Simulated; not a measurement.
# COs3, r2SCAN +U with spin-orbit coupling: a self-consistent calculation at fixed positions

Program: an electronic-structure code (development build), plane waves with its own PAW datasets. The cell is a known structure type with other elements put in, then strained and with its atoms displaced. It was generated, and needn't be a real material.

## Input

Lengths are in Å, energies in eV and positions fractional. Keys for the starting density, mixing and convergence are left out.

```yaml
crystal:
  lattice:
    - [0.00462, 3.499288, -0.003464]
    - [3.496102, 0.00462, -0.010148]
    - [1.761642, 1.755805, -3.882994]
  atoms:
    - { symbol: C, position: [0.506397, 0.491823, 0.001637] }
    - { symbol: Os, position: [0.995111, 0.999312, 0.999766] }
    - { symbol: Os, position: [0.736585, 0.242383, 0.503342] }
    - { symbol: Os, position: [0.249357, 0.748042, 0.505583] }
kpoints:
  mp_grid: { grid: [6, 6, 5], shift: [0.0, 0.5, 0.5] }
magnetization:
  noncollinear: true
  spin_orbit: true
scf:
  occupations: { method: methfessel_paxton, width: 0.095 }
hamiltonian:
  pseudopotentials: { kind: paw_fr }
  xc: r2scan
  hubbard:
    projectors: all-electron-ortho-atomic
    sites: [{ species: Os, l: d, u_eff: 2.51 }]
    double_counting: amf
basis:
  ecutwfc: 500
```

## Result

- Free energy: -34363.5204 eV per cell, -8590.8801 eV per atom (its zero depends on the PAW datasets)
- Energy extrapolated to zero smearing: -34363.5203 eV per cell
- Valence electrons: 52
- k-points at the start of the run: 90
- Spin: spinor wavefunctions, with every site's spin moment under 0.01 μB

Electrons near each atom are the smooth valence density's integral over a sphere (radii in Å: C 1.06, Os 1.40). The spheres may overlap, only waves up to 11 Å⁻¹ are summed, and the values aren't ionic charges.

| Atom | Electrons |
|---|---|
| C 1 | 3.47 |
| Os 2 | 15.34 |
| Os 3 | 15.58 |
| Os 4 | 15.58 |

Eigenvalues of the Hubbard occupation matrices (spin and orbital together):

- Os 2 5d: 0.54 0.54 0.64 0.64 0.66 0.66 0.78 0.78 0.80 0.80
- Os 3 5d: 0.58 0.58 0.64 0.64 0.68 0.68 0.77 0.77 0.79 0.79
- Os 4 5d: 0.58 0.58 0.64 0.64 0.68 0.68 0.77 0.77 0.79 0.79

Long-wave Fourier components of the smooth valence density, as its integral over the cell times exp(-iG·r), in electrons:

| h k l | d, Å | Re | Im |
|---|---|---|---|
| 0 0 1 | 3.876 | -8.46 | 0.62 |
| 0 1 1 | 3.194 | 6.80 | -0.04 |
| 1 0 1 | 3.192 | 8.19 | 0.45 |
| 1 0 0 | 3.187 | 6.48 | 0.35 |
| 0 1 0 | 3.180 | 7.60 | -0.07 |
| 1 1 1 | 2.477 | -5.46 | -0.40 |
| 1 -1 0 | 2.470 | -5.49 | -0.16 |
| 1 1 2 | 2.092 | 17.8 | 0.40 |
| 1 -1 -1 | 2.086 | 17.7 | 0.51 |
| 0 1 2 | 2.084 | 4.51 | 0.00 |
| 1 1 0 | 2.082 | 17.6 | 1.02 |
| 1 0 2 | 2.081 | 3.53 | 0.28 |
| 1 -1 1 | 2.080 | 17.6 | -0.12 |
| 1 0 -1 | 2.077 | 4.50 | 0.22 |

This state isn't known to be the ground state.
